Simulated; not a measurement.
# Si2HoOs2, PBE with spin-orbit coupling: a self-consistent calculation at fixed positions

Program: an electronic-structure code (development build), plane waves with its own PAW datasets. The cell is a known structure type with other elements put in, at an estimated volume. It was generated, and needn't be a real material.

## Input

Lengths are in Å, energies in eV and positions fractional. Keys for the starting density, mixing and convergence are left out.

```yaml
crystal:
  lattice:
    - [0.0, 4.11260444, 0.0]
    - [4.11260444, 0.0, 0.0]
    - [2.05630272, 2.05630272, -4.81474205]
  atoms:
    - { symbol: Si, position: [0.375, 0.375, 0.25] }
    - { symbol: Si, position: [0.625, 0.625, 0.75] }
    - { symbol: Ho, position: [0.0, 0.0, 0.0], spin: 4, spin_axis: [0.36558, 0.36558, -0.85598] }
    - { symbol: Os, position: [0.75, 0.25, 0.5], spin: -2, spin_axis: [0.36558, 0.36558, -0.85598] }
    - { symbol: Os, position: [0.25, 0.75, 0.5], spin: 2, spin_axis: [0.36558, 0.36558, -0.85598] }
kpoints:
  mp_grid: { grid: [5, 5, 4], shift: [0.0, 0.0, 0.5] }
magnetization:
  noncollinear: true
  spin_orbit: true
scf:
  occupations: { method: fermi_dirac, width: 0.0367 }
hamiltonian:
  pseudopotentials: { kind: paw_fr }
  xc: pbe
basis:
  ecutwfc: 420
```

## Result

- Free energy: -35434.8743 eV per cell, -7086.9749 eV per atom (its zero depends on the PAW datasets)
- Energy extrapolated to zero smearing: -35434.8612 eV per cell
- Valence electrons: 61
- k-points at the start of the run: 60
- Spin: spinor wavefunctions
- Total spin moment of the cell: about (1.8, 1.8, -2.4) μB

Electrons near each atom are the smooth valence density's integral over a sphere (radii in Å: Si 1.40, Ho 1.40, Os 1.40). The spheres may overlap, only waves up to 11 Å⁻¹ are summed, and the values aren't ionic charges. The spin moments are the program's own, under a smooth weight round each atom that overlaps its neighbours', so an atom can show some of a neighbour's spin and they needn't add up to the total.

| Atom | Electrons | Spin moment (x, y, z), μB |
|---|---|---|
| Si 1 | 4.23 | 0.00, 0.00, 0.00 |
| Si 2 | 4.23 | 0.00, 0.00, 0.00 |
| Ho 3 | 18.88 | 1.76, 1.76, -2.26 |
| Os 4 | 15.20 | 0.01, 0.01, -0.01 |
| Os 5 | 15.20 | 0.01, 0.01, -0.01 |

Long-wave Fourier components of the smooth valence density, as its integral over the cell times exp(-iG·r), in electrons:

| h k l | d, Å | Re | Im |
|---|---|---|---|
| 0 0 1 | 4.815 | -8.32 | 0.00 |
| 0 1 1 | 3.782 | 12.9 | 0.00 |
| 1 0 1 | 3.782 | 12.9 | 0.00 |
| 0 1 0 | 3.782 | 12.9 | 0.00 |
| 1 0 0 | 3.782 | 12.9 | 0.00 |
| 1 -1 0 | 2.908 | -2.43 | 0.00 |
| 1 1 1 | 2.908 | -2.42 | 0.00 |
| 0 1 2 | 2.530 | 12.7 | 0.00 |
| 1 0 2 | 2.530 | 12.7 | 0.00 |
| 0 1 -1 | 2.530 | 12.7 | 0.00 |
| 1 0 -1 | 2.530 | 12.7 | 0.00 |
| 1 1 2 | 2.489 | 26.1 | 0.00 |
| 1 -1 1 | 2.489 | 26.1 | 0.00 |
| 1 -1 -1 | 2.489 | 26.1 | 0.00 |

This state isn't known to be the ground state. An open f shell has many self-consistent states, and a run often ends in a higher one.
